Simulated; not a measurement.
# CuO, a composed functional: a self-consistent calculation at fixed positions

Program: an electronic-structure code (development build), plane waves with its own PAW datasets. The system is an isolated atom, molecule or cluster in a periodic box.

## Input

Lengths are in Å, energies in eV and positions fractional. Keys for the starting density, mixing and convergence are left out.

```yaml
crystal:
  lattice:
    - [11.220805, 0.0, 0.0]
    - [0.0, 12.900031, 0.0]
    - [0.0, 0.0, 13.107219]
  atoms:
    - { symbol: Cu, position: [0.398764, 0.440341, 0.127895] }
    - { symbol: O, position: [0.493999, 0.548254, 0.261473] }
kpoints:
  mp_grid: { grid: [1, 1, 1], shift: [0.0, 0.0, 0.0] }
magnetization:
  spin_polarized: false
scf:
  occupations: { method: fermi_dirac }
  lower_state_search: "off"
hamiltonian:
  pseudopotentials: { kind: paw }
  xc:
    exchange: { pbe: { weight: 1.0, kappa: 0.817, mu: 0.2244 } }
    correlation: { pbe: { weight: 1.0, beta: 0.0872 } }
basis:
  ecutwfc: 420
```

## Result

- Free energy: -7182.4417 eV per cell, -3591.2208 eV per atom (its zero depends on the PAW datasets)
- Energy extrapolated to zero smearing: -7182.3271 eV per cell
- Valence electrons: 25
- k-points at the start of the run: 1
- Spin: not polarised

Electrons near each atom are the smooth valence density's integral over a sphere (radii in Å: Cu 1.40, O 0.95). The spheres may overlap, only waves up to 11 Å⁻¹ are summed, and the values aren't ionic charges.

| Atom | Electrons |
|---|---|
| Cu 1 | 17.77 |
| O 2 | 5.17 |

Long-wave Fourier components of the smooth valence density, as its integral over the cell times exp(-iG·r), in electrons:

| h k l | d, Å | Re | Im |
|---|---|---|---|
| 0 0 1 | 13.107 | 12.2 | -19.5 |
| 0 1 0 | 12.900 | -23.0 | -4.81 |
| 1 0 0 | 11.221 | -20.9 | -11.0 |
| 0 1 1 | 9.194 | -14.2 | 13.3 |
| 0 1 -1 | 9.194 | -8.29 | -22.6 |
| 1 0 1 | 8.524 | -17.5 | 9.13 |
| 1 0 -1 | 8.524 | -1.67 | -23.8 |
| 1 1 0 | 8.466 | 15.4 | 13.6 |
| 1 -1 0 | 8.466 | 23.0 | 6.66 |
| 1 1 1 | 7.112 | 15.4 | -2.06 |
| 1 1 -1 | 7.112 | -3.11 | 23.0 |
| 1 -1 1 | 7.112 | 16.7 | -14.9 |
| 1 -1 -1 | 7.112 | 6.17 | 20.9 |
| 0 0 2 | 6.554 | -6.50 | -16.7 |

This state isn't known to be the ground state.
